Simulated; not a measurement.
# CNOGeH7, r2SCAN: a self-consistent calculation at fixed positions

Program: an electronic-structure code (development build), plane waves with its own PAW datasets. The system is an isolated atom, molecule or cluster in a periodic box.

## Input

Lengths are in Å, energies in eV and positions fractional. Keys for the starting density, mixing and convergence are left out.

```yaml
crystal:
  lattice:
    - [11.116383, 0.0, 0.0]
    - [0.0, 10.082932, 0.0]
    - [0.0, 0.0, 12.963073]
  atoms:
    - { symbol: C, position: [0.572980363, 0.526992253, 0.34375718], spin: 0.25 }
    - { symbol: "N", position: [0.556148648, 0.567975841, 0.452568908], spin: 0.25 }
    - { symbol: O, position: [0.565492525, 0.453756615, 0.50845197], spin: 0.25 }
    - { symbol: Ge, position: [0.474106012, 0.48442484, 0.627569476], spin: 0.25 }
    - { symbol: H, position: [0.502012421, 0.462989291, 0.32134593] }
    - { symbol: H, position: [0.574713213, 0.613255816, 0.295409287] }
    - { symbol: H, position: [0.657142184, 0.476151727, 0.337526743] }
    - { symbol: H, position: [0.628662357, 0.625161827, 0.470031553] }
    - { symbol: H, position: [0.499973865, 0.374838173, 0.704590713] }
    - { symbol: H, position: [0.342857816, 0.482999454, 0.601681515] }
    - { symbol: H, position: [0.509593352, 0.615921268, 0.673487061] }
kpoints:
  mp_grid: { grid: [1, 1, 1], shift: [0.0, 0.0, 0.0] }
magnetization:
  spin_polarized: true
scf:
  occupations: { method: fermi_dirac }
hamiltonian:
  pseudopotentials: { kind: paw }
  xc: r2scan
basis:
  ecutwfc: 500
total_charge: 1
```

## Result

- Free energy: -5611.1398 eV per cell, -510.1036 eV per atom (its zero depends on the PAW datasets)
- Energy extrapolated to zero smearing: -5611.1397 eV per cell
- Valence electrons: 35
- k-points at the start of the run: 1
- Spin: collinear
- Total spin moment of the cell: about 1.0 μB

Electrons near each atom are the smooth valence density's integral over a sphere (radii in Å: C 1.06, N 1.02, O 0.95, Ge 1.40, H 0.66). The spheres may overlap, only waves up to 11 Å⁻¹ are summed, and the values aren't ionic charges. The spin moments are the program's own, from other spheres that don't overlap.

| Atom | Electrons | Spin moment, μB |
|---|---|---|
| C 1 | 4.75 | 0.00 |
| N 2 | 5.45 | 0.17 |
| O 3 | 5.81 | 0.23 |
| Ge 4 | 13.68 | 0.00 |
| H 5 | 0.91 | 0.01 |
| H 6 | 0.89 | 0.00 |
| H 7 | 0.88 | 0.02 |
| H 8 | 0.94 | 0.02 |
| H 9 | 0.69 | 0.00 |
| H 10 | 0.70 | 0.01 |
| H 11 | 0.70 | 0.00 |

Long-wave Fourier components of the smooth valence density, as its integral over the cell times exp(-iG·r), in electrons:

| h k l | d, Å | Re | Im |
|---|---|---|---|
| 0 0 1 | 12.963 | -25.3 | 5.07 |
| 1 0 0 | 11.116 | -31.5 | 4.49 |
| 0 1 0 | 10.083 | -32.0 | 0.26 |
| 1 0 1 | 8.438 | 27.4 | -9.09 |
| 1 0 -1 | 8.438 | 18.0 | 1.71 |
| 0 1 1 | 7.959 | 25.7 | -4.99 |
| 0 1 -1 | 7.959 | 20.6 | 4.63 |
| 1 1 0 | 7.468 | 27.7 | -3.94 |
| 1 -1 0 | 7.468 | 29.8 | -3.72 |
| 0 0 2 | 6.481 | 5.59 | -7.27 |
| 1 1 1 | 6.471 | -26.8 | 8.77 |
| 1 1 -1 | 6.471 | -13.5 | -2.29 |
| 1 -1 1 | 6.471 | -23.6 | 7.75 |
| 1 -1 -1 | 6.471 | -19.4 | -1.59 |

This state isn't known to be the ground state.
